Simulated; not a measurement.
# Lu3Pd3Tl3, a composed functional: a self-consistent calculation at fixed positions

Program: an electronic-structure code (development build), plane waves with its own PAW datasets. The cell is a slab in vacuum. It was generated, and needn't be a real material.

## Input

Lengths are in Å, energies in eV and positions fractional. Keys for the starting density, mixing and convergence are left out.

```yaml
crystal:
  lattice:
    - [7.664647, 0.0, 0.0]
    - [-3.897851, -6.662687, 0.0]
    - [0.0, 0.0, 15.582365]
  atoms:
    - { symbol: Lu, position: [0.007596, 0.590744, 0.183531] }
    - { symbol: Lu, position: [0.420576, 0.43612, 0.171555] }
    - { symbol: Lu, position: [0.601168, 0.024018, 0.178443] }
    - { symbol: Pd, position: [0.65895, 0.328997, 0.054852] }
    - { symbol: Pd, position: [0.311246, 0.656569, 0.051308] }
    - { symbol: Tl, position: [0.004743, 0.258638, 0.064552] }
    - { symbol: Tl, position: [0.761357, 0.765901, 0.058749] }
    - { symbol: Tl, position: [0.234618, 0.995656, 0.056965] }
    - { symbol: Pd, position: [0.002667, 0.009415, 0.179294] }
kpoints:
  mp_grid: { grid: [3, 3, 1], shift: [0.0, 0.0, 0.0] }
magnetization:
  spin_polarized: false
scf:
  occupations: { method: fermi_dirac }
  lower_state_search: "off"
hamiltonian:
  pseudopotentials: { kind: paw }
  xc: { exchange: rpw86, correlation: lyp }
basis:
  ecutwfc: 420
```

## Result

- Free energy: -99954.1096 eV per cell, -11106.0122 eV per atom (its zero depends on the PAW datasets)
- Energy extrapolated to zero smearing: -99953.9398 eV per cell
- Valence electrons: 168
- k-points at the start of the run: 5
- Spin: not polarised

Electrons near each atom are the smooth valence density's integral over a sphere (radii in Å: Lu 1.40, Pd 1.40, Tl 1.40). The spheres may overlap, only waves up to 11 Å⁻¹ are summed, and the values aren't ionic charges.

| Atom | Electrons |
|---|---|
| Lu 1 | 22.70 |
| Lu 2 | 22.73 |
| Lu 3 | 22.71 |
| Pd 4 | 17.17 |
| Pd 5 | 17.18 |
| Tl 6 | 11.41 |
| Tl 7 | 11.35 |
| Tl 8 | 11.35 |
| Pd 9 | 17.34 |

Long-wave Fourier components of the smooth valence density, as its integral over the cell times exp(-iG·r), in electrons:

| h k l | d, Å | Re | Im |
|---|---|---|---|
| 0 0 1 | 15.582 | 109 | -107 |
| 0 0 2 | 7.791 | -1.48 | -112 |
| 1 -1 0 | 6.672 | -6.09 | 1.70 |
| 0 1 0 | 6.663 | -6.28 | -1.52 |
| 1 0 0 | 6.616 | -0.99 | -0.47 |
| 1 -1 1 | 6.133 | -2.54 | 3.38 |
| 1 -1 -1 | 6.133 | -6.12 | -1.83 |
| 0 1 1 | 6.126 | -7.29 | 0.86 |
| 0 1 -1 | 6.126 | -4.51 | -3.50 |
| 1 0 1 | 6.090 | -2.23 | -3.27 |
| 1 0 -1 | 6.090 | -4.50 | 0.14 |
| 0 0 3 | 5.194 | -48.1 | -37.0 |
| 1 -1 2 | 5.068 | -0.07 | 0.42 |
| 1 -1 -2 | 5.068 | -4.26 | -3.02 |

This state isn't known to be the ground state.
